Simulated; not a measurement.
# NaF, a composed functional: a self-consistent calculation at fixed positions

Program: an electronic-structure code (development build), plane waves with its own PAW datasets. The cell matches entry 1011282 of the Crystallography Open Database, at 0.981 times its volume per atom.

## Input

Lengths are in Å, energies in eV and positions fractional. Keys for the starting density, mixing and convergence are left out.

```yaml
crystal:
  lattice:
    - [0.0, 2.37470221, 2.37470221]
    - [2.37470221, 0.0, 2.37470221]
    - [2.37470221, 2.37470221, 0.0]
  atoms:
    - { symbol: Na, position: [0.0, 0.0, 0.0] }
    - { symbol: F, position: [0.5, 0.5, 0.5] }
kpoints:
  mp_grid: { grid: [7, 7, 7], shift: [0.0, 0.0, 0.0] }
magnetization:
  spin_polarized: false
scf:
  occupations: { method: fermi_dirac }
  lower_state_search: "off"
hamiltonian:
  pseudopotentials: { kind: paw }
  xc:
    exchange: { pbe: { weight: 1.0, kappa: 1.203, mu: 0.1481 } }
    correlation: pbe
basis:
  ecutwfc: 420
```

## Result

- Free energy: -2283.0824 eV per cell, -1141.5412 eV per atom (its zero depends on the PAW datasets)
- Energy extrapolated to zero smearing: -2283.0824 eV per cell
- Valence electrons: 16
- k-points at the start of the run: 20
- Spin: not polarised

Electrons near each atom are the smooth valence density's integral over a sphere (radii in Å: Na 1.40, F 0.96). The spheres may overlap, only waves up to 11 Å⁻¹ are summed, and the values aren't ionic charges.

| Atom | Electrons |
|---|---|
| Na 1 | 8.36 |
| F 2 | 6.71 |

Long-wave Fourier components of the smooth valence density, as its integral over the cell times exp(-iG·r), in electrons:

| h k l | d, Å | Re | Im |
|---|---|---|---|
| 0 0 1 | 2.742 | 1.15 | 0.00 |
| 0 1 0 | 2.742 | 1.15 | 0.00 |
| 1 0 0 | 2.742 | 1.15 | 0.00 |
| 1 1 1 | 2.742 | 1.15 | 0.00 |
| 0 1 1 | 2.375 | 10.7 | 0.00 |
| 1 0 1 | 2.375 | 10.7 | 0.00 |
| 1 1 0 | 2.375 | 10.7 | 0.00 |
| 0 1 -1 | 1.679 | 7.71 | 0.00 |
| 1 0 -1 | 1.679 | 7.71 | 0.00 |
| 1 1 2 | 1.679 | 7.71 | 0.00 |
| 1 2 1 | 1.679 | 7.71 | 0.00 |
| 1 -1 0 | 1.679 | 7.71 | 0.00 |
| 2 1 1 | 1.679 | 7.71 | 0.00 |
| 0 1 2 | 1.432 | 1.35 | 0.00 |

This state isn't known to be the ground state.
